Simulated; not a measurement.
# TbBPd3, r2SCAN with spin-orbit coupling: a self-consistent calculation at fixed positions

Program: an electronic-structure code (development build), plane waves with its own PAW datasets. The cell is strained, with displaced atoms. It was generated, and needn't be a real material.

## Input

Lengths are in Å, energies in eV and positions fractional. Keys for the starting density, mixing and convergence are left out.

```yaml
crystal:
  lattice:
    - [4.024519, -0.090256, -0.052451]
    - [-0.090256, 4.316016, -0.029549]
    - [-0.052451, -0.029549, 4.059437]
  atoms:
    - { symbol: Tb, position: [0.024352, 0.996466, 0.989159], spin: 6, spin_axis: [-0.01292, -0.00728, 0.99989] }
    - { symbol: B, position: [0.484328, 0.502578, 0.477987] }
    - { symbol: Pd, position: [0.02221, 0.501852, 0.47903], spin: 1, spin_axis: [-0.01292, -0.00728, 0.99989] }
    - { symbol: Pd, position: [0.484669, 0.020503, 0.513071], spin: 1, spin_axis: [-0.01292, -0.00728, 0.99989] }
    - { symbol: Pd, position: [0.486545, 0.494439, 0.013125], spin: 1, spin_axis: [-0.01292, -0.00728, 0.99989] }
kpoints:
  mp_grid: { grid: [5, 4, 5], shift: [0.0, 0.0, 0.5] }
magnetization:
  noncollinear: true
  spin_orbit: true
scf:
  occupations: { method: cold, width: 0.0398 }
hamiltonian:
  pseudopotentials: { kind: paw_fr }
  xc: r2scan
basis:
  ecutwfc: 500
```

## Result

- Free energy: -31031.0450 eV per cell, -6206.2090 eV per atom (its zero depends on the PAW datasets)
- Energy extrapolated to zero smearing: -31031.0449 eV per cell
- Valence electrons: 76
- k-points at the start of the run: 100
- Spin: spinor wavefunctions
- Total spin moment of the cell: about (-0.1, -0.1, 6.1) μB

Electrons near each atom are the smooth valence density's integral over a sphere (radii in Å: Tb 1.40, B 1.15, Pd 1.40). The spheres may overlap, only waves up to 11 Å⁻¹ are summed, and the values aren't ionic charges. The spin moments are the program's own, under a smooth weight round each atom that overlaps its neighbours', so an atom can show some of a neighbour's spin and they needn't add up to the total.

| Atom | Electrons | Spin moment (x, y, z), μB |
|---|---|---|
| Tb 1 | 16.88 | -0.07, -0.04, 5.72 |
| B 2 | 3.72 | 0.00, 0.00, 0.01 |
| Pd 3 | 17.88 | 0.00, 0.00, 0.02 |
| Pd 4 | 17.71 | 0.00, 0.00, 0.02 |
| Pd 5 | 17.86 | 0.00, 0.00, 0.03 |

Long-wave Fourier components of the smooth valence density, as its integral over the cell times exp(-iG·r), in electrons:

| h k l | d, Å | Re | Im |
|---|---|---|---|
| 0 1 0 | 4.312 | -2.21 | -1.85 |
| 0 0 1 | 4.058 | -1.94 | -1.18 |
| 1 0 0 | 4.021 | -2.21 | -6.83 |
| 1 -1 0 | 3.007 | 1.36 | -2.39 |
| 0 1 -1 | 2.978 | 1.08 | -3.25 |
| 0 1 1 | 2.933 | 1.24 | 5.54 |
| 1 0 -1 | 2.895 | 1.26 | 0.67 |
| 1 1 0 | 2.879 | 1.03 | 2.08 |
| 1 0 1 | 2.819 | 1.02 | -0.38 |
| 1 -1 -1 | 2.427 | 36.0 | -0.56 |
| 1 -1 1 | 2.405 | 36.7 | -0.21 |
| 1 1 -1 | 2.381 | 35.6 | -2.06 |
| 1 1 1 | 2.317 | 35.2 | -1.69 |
| 0 2 0 | 2.156 | 33.4 | -1.37 |

This state isn't known to be the ground state. An open f shell has many self-consistent states, and a run often ends in a higher one.
